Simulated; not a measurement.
# B2Tl3Zr, PBE: a self-consistent calculation at fixed positions

Program: an electronic-structure code (development build), plane waves with its own PAW datasets. The cell is a known structure type with other elements put in, at an estimated volume. It was generated, and needn't be a real material.

## Input

Lengths are in Å, energies in eV and positions fractional. Keys for the starting density, mixing and convergence are left out.

```yaml
crystal:
  lattice:
    - [2.942717, 5.096933, 0.0]
    - [-2.942717, 5.096933, 0.0]
    - [0.0, 0.0, 3.691773]
  atoms:
    - { symbol: B, position: [0.3333, 0.3334, 0.0] }
    - { symbol: B, position: [0.6666, 0.6667, 0.0] }
    - { symbol: Tl, position: [0.5, 0.5, 0.5] }
    - { symbol: Tl, position: [0.5, 0.0, 0.5] }
    - { symbol: Tl, position: [0.0, 0.5, 0.5] }
    - { symbol: Zr, position: [0.0, 0.0, 0.0] }
kpoints:
  mp_grid: { grid: [4, 4, 5], shift: [0.0, 0.0, 0.0] }
magnetization:
  spin_polarized: false
scf:
  occupations: { method: gaussian, width: 0.0655 }
  lower_state_search: "off"
hamiltonian:
  pseudopotentials: { kind: paw }
  xc: pbe
basis:
  ecutwfc: 420
```

## Result

- Free energy: -38819.6845 eV per cell, -6469.9474 eV per atom (its zero depends on the PAW datasets)
- Energy extrapolated to zero smearing: -38819.6762 eV per cell
- Valence electrons: 57
- k-points at the start of the run: 21
- Spin: not polarised

Electrons near each atom are the smooth valence density's integral over a sphere (radii in Å: B 1.15, Tl 1.40, Zr 1.40). The spheres may overlap, only waves up to 11 Å⁻¹ are summed, and the values aren't ionic charges.

| Atom | Electrons |
|---|---|
| B 1 | 2.52 |
| B 2 | 2.52 |
| Tl 3 | 11.52 |
| Tl 4 | 11.52 |
| Tl 5 | 11.52 |
| Zr 6 | 9.75 |

Long-wave Fourier components of the smooth valence density, as its integral over the cell times exp(-iG·r), in electrons:

| h k l | d, Å | Re | Im |
|---|---|---|---|
| 0 1 0 | 5.097 | -3.46 | 0.00 |
| 1 0 0 | 5.097 | -3.46 | 0.00 |
| 1 1 0 | 5.097 | -3.45 | 0.00 |
| 0 0 1 | 3.692 | -14.4 | 0.00 |
| 0 1 1 | 2.990 | 11.2 | 0.00 |
| 0 1 -1 | 2.990 | 11.2 | 0.00 |
| 1 0 1 | 2.990 | 11.2 | 0.00 |
| 1 0 -1 | 2.990 | 11.2 | 0.00 |
| 1 1 1 | 2.990 | 11.2 | 0.00 |
| 1 1 -1 | 2.990 | 11.2 | 0.00 |
| 1 -1 0 | 2.943 | 1.59 | 0.00 |
| 1 2 0 | 2.943 | 1.59 | 0.00 |
| 2 1 0 | 2.943 | 1.59 | 0.00 |
| 0 2 0 | 2.549 | 20.8 | 0.00 |

This state isn't known to be the ground state.
